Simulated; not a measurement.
# Ba2CoO6H, PBE: a self-consistent calculation at fixed positions

Program: an electronic-structure code (development build), plane waves with its own PAW datasets. The cell is a known structure type with other elements put in, then strained and with its atoms displaced. It was generated, and needn't be a real material.

## Input

Lengths are in Å, energies in eV and positions fractional. Keys for the starting density, mixing and convergence are left out.

```yaml
crystal:
  lattice:
    - [-0.035684, 4.125645, 4.114331]
    - [4.043284, -0.000378, 4.079024]
    - [4.045771, 4.092826, -0.002864]
  atoms:
    - { symbol: Ba, position: [0.235905, 0.264165, 0.290717] }
    - { symbol: Ba, position: [0.789256, 0.745541, 0.721472] }
    - { symbol: Co, position: [0.002427, 0.961278, 0.027482] }
    - { symbol: O, position: [0.726986, 0.250353, 0.275318] }
    - { symbol: O, position: [0.226887, 0.76455, 0.272574] }
    - { symbol: O, position: [0.246701, 0.75354, 0.763714] }
    - { symbol: O, position: [0.763414, 0.24101, 0.746605] }
    - { symbol: O, position: [0.283281, 0.286104, 0.736717] }
    - { symbol: O, position: [0.743961, 0.707768, 0.282639] }
    - { symbol: H, position: [0.488192, 0.523148, 0.512259] }
kpoints:
  mp_grid: { grid: [4, 4, 4], shift: [0.5, 0.5, 0.5] }
magnetization:
  spin_polarized: false
scf:
  occupations: { method: fermi_dirac }
  lower_state_search: "off"
hamiltonian:
  pseudopotentials: { kind: paw }
  xc: pbe
basis:
  ecutwfc: 420
```

## Result

- Free energy: -20439.3463 eV per cell, -2043.9346 eV per atom (its zero depends on the PAW datasets)
- Energy extrapolated to zero smearing: -20439.1161 eV per cell
- Valence electrons: 74
- k-points at the start of the run: 32
- Spin: not polarised

Electrons near each atom are the smooth valence density's integral over a sphere (radii in Å: Ba 1.40, Co 1.39, O 0.95, H 0.66). The spheres may overlap, only waves up to 11 Å⁻¹ are summed, and the values aren't ionic charges.

| Atom | Electrons |
|---|---|
| Ba 1 | 7.38 |
| Ba 2 | 7.40 |
| Co 3 | 16.67 |
| O 4 | 5.38 |
| O 5 | 5.47 |
| O 6 | 5.45 |
| O 7 | 5.40 |
| O 8 | 5.36 |
| O 9 | 5.41 |
| H 10 | 0.32 |

Long-wave Fourier components of the smooth valence density, as its integral over the cell times exp(-iG·r), in electrons:

| h k l | d, Å | Re | Im |
|---|---|---|---|
| 1 0 0 | 4.763 | 15.3 | -0.32 |
| 0 0 1 | 4.712 | 8.23 | -2.17 |
| 0 1 0 | 4.708 | 11.0 | 3.56 |
| 1 1 1 | 4.707 | 12.8 | 1.02 |
| 1 0 1 | 4.109 | 13.8 | -2.97 |
| 1 1 0 | 4.098 | 14.6 | 5.81 |
| 0 1 1 | 4.062 | 14.4 | 1.73 |
| 2 1 1 | 2.913 | 10.9 | 1.15 |
| 1 -1 0 | 2.901 | 9.86 | -5.47 |
| 1 0 -1 | 2.898 | 10.0 | 0.96 |
| 0 1 -1 | 2.890 | 9.78 | 4.88 |
| 1 1 2 | 2.877 | 9.75 | -1.80 |
| 1 2 1 | 2.872 | 10.4 | 3.19 |
| 2 0 1 | 2.488 | 7.54 | -2.04 |

This state isn't known to be the ground state.
